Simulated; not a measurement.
# Co4As4, r2SCAN: a self-consistent calculation at fixed positions

Program: an electronic-structure code (development build), plane waves with its own PAW datasets. The cell is strained, with displaced atoms. It was generated, and needn't be a real material.

## Input

Lengths are in Å, energies in eV and positions fractional. Keys for the starting density, mixing and convergence are left out.

```yaml
crystal:
  lattice:
    - [5.918268, 0.048211, -0.017401]
    - [0.043472, 5.372408, 0.015759]
    - [-0.010252, 0.010297, 3.506323]
  atoms:
    - { symbol: Co, position: [0.251718, 0.992358, 0.279473] }
    - { symbol: Co, position: [0.764171, 0.990784, 0.755102] }
    - { symbol: Co, position: [0.737952, 0.488938, 0.723524] }
    - { symbol: Co, position: [0.241053, 0.500831, 0.214561] }
    - { symbol: As, position: [0.595962, 0.236233, 0.258065] }
    - { symbol: As, position: [0.394984, 0.734971, 0.765535] }
    - { symbol: As, position: [0.111356, 0.245006, 0.742519] }
    - { symbol: As, position: [0.88901, 0.789852, 0.286281] }
kpoints:
  mp_grid: { grid: [3, 4, 5], shift: [0.5, 0.0, 0.0] }
magnetization:
  spin_polarized: false
scf:
  occupations: { method: fermi_dirac }
  lower_state_search: "off"
hamiltonian:
  pseudopotentials: { kind: paw }
  xc: r2scan
basis:
  ecutwfc: 500
```

## Result

- Free energy: -39984.6886 eV per cell, -4998.0861 eV per atom (its zero depends on the PAW datasets)
- Energy extrapolated to zero smearing: -39984.5819 eV per cell
- Valence electrons: 128
- k-points at the start of the run: 31
- Spin: not polarised

Electrons near each atom are the smooth valence density's integral over a sphere (radii in Å: Co 1.39, As 1.40). The spheres may overlap, only waves up to 11 Å⁻¹ are summed, and the values aren't ionic charges.

| Atom | Electrons |
|---|---|
| Co 1 | 17.17 |
| Co 2 | 17.37 |
| Co 3 | 16.93 |
| Co 4 | 17.10 |
| As 5 | 14.36 |
| As 6 | 14.41 |
| As 7 | 14.40 |
| As 8 | 14.56 |

Long-wave Fourier components of the smooth valence density, as the integral over the cell of the density times exp(-iG·r), in electrons:

| h k l | d, Å | Re | Im |
|---|---|---|---|
| 1 0 0 | 5.918 | -0.17 | -0.71 |
| 0 1 0 | 5.372 | 3.52 | 0.24 |
| 1 1 0 | 4.010 | 3.83 | 3.17 |
| 1 -1 0 | 3.946 | 4.07 | 2.57 |
| 0 0 1 | 3.506 | -3.83 | 0.61 |
| 1 0 -1 | 3.024 | 23.2 | -4.43 |
| 1 0 1 | 3.009 | -27.3 | -4.07 |
| 2 0 0 | 2.959 | -40.3 | -0.46 |
| 0 1 1 | 2.944 | -3.00 | -3.92 |
| 0 1 -1 | 2.928 | -3.68 | 3.56 |
| 0 2 0 | 2.686 | 11.7 | 4.64 |
| 1 1 1 | 2.640 | 30.5 | 6.69 |
| 1 1 -1 | 2.639 | -28.3 | 2.44 |
| 1 -1 -1 | 2.632 | 24.7 | 6.15 |

This state isn't known to be the ground state. Spin polarisation was switched off, and a magnetic state may lie much lower.
